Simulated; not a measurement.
# Lu2As2Te8, r2SCAN: a self-consistent calculation at fixed positions

Program: an electronic-structure code (development build), plane waves with its own PAW datasets. The cell is a known structure type with other elements put in, at an estimated volume. It was generated, and needn't be a real material.

## Input

Lengths are in Å, energies in eV and positions fractional. Keys for the starting density, mixing and convergence are left out.

```yaml
crystal:
  lattice:
    - [-4.54303, 4.54303, 4.07101]
    - [4.54303, -4.54303, 4.07101]
    - [4.54303, 4.54303, -4.07101]
  atoms:
    - { symbol: Lu, position: [0.875, 0.125, 0.75] }
    - { symbol: Lu, position: [0.125, 0.875, 0.25] }
    - { symbol: As, position: [0.625, 0.375, 0.25] }
    - { symbol: As, position: [0.375, 0.625, 0.75] }
    - { symbol: Te, position: [0.6322, 0.1989, 0.4333] }
    - { symbol: Te, position: [0.1989, 0.2656, 0.5667] }
    - { symbol: Te, position: [0.2656, 0.1989, 0.0667] }
    - { symbol: Te, position: [0.1989, 0.6322, 0.9333] }
    - { symbol: Te, position: [0.3678, 0.8011, 0.5667] }
    - { symbol: Te, position: [0.8011, 0.3678, 0.0667] }
    - { symbol: Te, position: [0.7344, 0.8011, 0.9333] }
    - { symbol: Te, position: [0.8011, 0.7344, 0.4333] }
kpoints:
  mp_grid: { grid: [3, 3, 3], shift: [0.5, 0.5, 0.5] }
magnetization:
  spin_polarized: false
scf:
  occupations: { method: fermi_dirac }
  lower_state_search: "off"
hamiltonian:
  pseudopotentials: { kind: paw }
  xc: r2scan
basis:
  ecutwfc: 500
```

## Result

- Free energy: -95169.0746 eV per cell, -7930.7562 eV per atom (its zero depends on the PAW datasets)
- Energy extrapolated to zero smearing: -95169.0479 eV per cell
- Valence electrons: 208
- k-points at the start of the run: 6
- Spin: not polarised

Electrons near each atom are the smooth valence density's integral over a sphere (radii in Å: Lu 1.40, As 1.40, Te 1.40). The spheres may overlap, only waves up to 11 Å⁻¹ are summed, and the values aren't ionic charges.

| Atom | Electrons |
|---|---|
| Lu 1 | 22.87 |
| Lu 2 | 22.87 |
| As 3 | 15.46 |
| As 4 | 15.46 |
| Te 5 | 14.50 |
| Te 6 | 14.50 |
| Te 7 | 14.50 |
| Te 8 | 14.50 |
| Te 9 | 14.50 |
| Te 10 | 14.50 |
| Te 11 | 14.50 |
| Te 12 | 14.50 |

Long-wave Fourier components of the smooth valence density, as its integral over the cell times exp(-iG·r), in electrons:

| h k l | d, Å | Re | Im |
|---|---|---|---|
| 0 1 0 | 6.064 | 8.84 | 0.00 |
| 0 1 -1 | 6.064 | -8.84 | 0.00 |
| 1 0 0 | 6.064 | 8.84 | 0.00 |
| 1 0 -1 | 6.064 | 8.84 | 0.00 |
| 1 -1 1 | 4.543 | -81.8 | 0.00 |
| 1 -1 -1 | 4.543 | 81.8 | 0.00 |
| 0 1 1 | 3.636 | -15.0 | 0.00 |
| 0 1 -2 | 3.636 | 15.0 | 0.00 |
| 1 0 1 | 3.636 | 15.0 | 0.00 |
| 1 0 -2 | 3.636 | 15.0 | 0.00 |
| 1 -2 0 | 3.636 | 15.0 | 0.00 |
| 1 -2 1 | 3.636 | 15.0 | 0.00 |
| 2 -1 0 | 3.636 | 15.0 | 0.00 |
| 2 -1 -1 | 3.636 | -15.0 | 0.00 |

This state isn't known to be the ground state.
